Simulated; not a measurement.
# FeSnTi, a composed functional: a self-consistent calculation at fixed positions

Program: an electronic-structure code (development build), plane waves with its own PAW datasets. The cell is strained, with displaced atoms. It was generated, and needn't be a real material.

## Input

Lengths are in Å, energies in eV and positions fractional. Keys for the starting density, mixing and convergence are left out.

```yaml
crystal:
  lattice:
    - [0.033513, 3.144303, 3.125738]
    - [3.13081, 0.000807, 3.158443]
    - [3.123603, 3.169802, 0.008014]
  atoms:
    - { symbol: Fe, position: [0.994877, 0.001649, 0.9826] }
    - { symbol: Sn, position: [0.496836, 0.507773, 0.515024] }
    - { symbol: Ti, position: [0.245903, 0.23983, 0.255233] }
kpoints:
  mp_grid: { grid: [5, 5, 5], shift: [0.0, 0.5, 0.0] }
magnetization:
  spin_polarized: false
scf:
  occupations: { method: fermi_dirac, width: 0.0283 }
  lower_state_search: "off"
hamiltonian:
  pseudopotentials: { kind: paw }
  xc: { exchange: r2scan, correlation: pbesol }
basis:
  ecutwfc: 500
```

## Result

- Free energy: -13043.3170 eV per cell, -4347.7723 eV per atom (its zero depends on the PAW datasets)
- Energy extrapolated to zero smearing: -13043.3137 eV per cell
- Valence electrons: 42
- k-points at the start of the run: 63
- Spin: not polarised

Electrons near each atom are the smooth valence density's integral over a sphere (radii in Å: Fe 1.40, Sn 1.40, Ti 1.40). The spheres may overlap, only waves up to 11 Å⁻¹ are summed, and the values aren't ionic charges.

| Atom | Electrons |
|---|---|
| Fe 1 | 15.39 |
| Sn 2 | 12.44 |
| Ti 3 | 10.91 |

Long-wave Fourier components of the smooth valence density, as its integral over the cell times exp(-iG·r), in electrons:

| h k l | d, Å | Re | Im |
|---|---|---|---|
| 1 1 1 | 3.636 | 2.61 | 11.1 |
| 0 1 0 | 3.635 | 3.68 | -7.93 |
| 0 0 1 | 3.623 | 2.83 | -5.97 |
| 1 0 0 | 3.584 | 3.36 | -7.97 |
| 1 0 1 | 3.156 | 12.6 | 1.10 |
| 1 1 0 | 3.138 | 12.7 | -0.67 |
| 0 1 1 | 3.110 | 12.5 | -0.27 |
| 0 1 -1 | 2.234 | 20.6 | -0.32 |
| 1 1 2 | 2.225 | 20.3 | 1.06 |
| 1 2 1 | 2.224 | 20.5 | 0.76 |
| 2 1 1 | 2.217 | 20.5 | 1.34 |
| 1 -1 0 | 2.206 | 20.5 | 0.59 |
| 1 0 -1 | 2.195 | 20.3 | 0.27 |
| 1 0 2 | 1.906 | 3.13 | 7.25 |

This state isn't known to be the ground state.
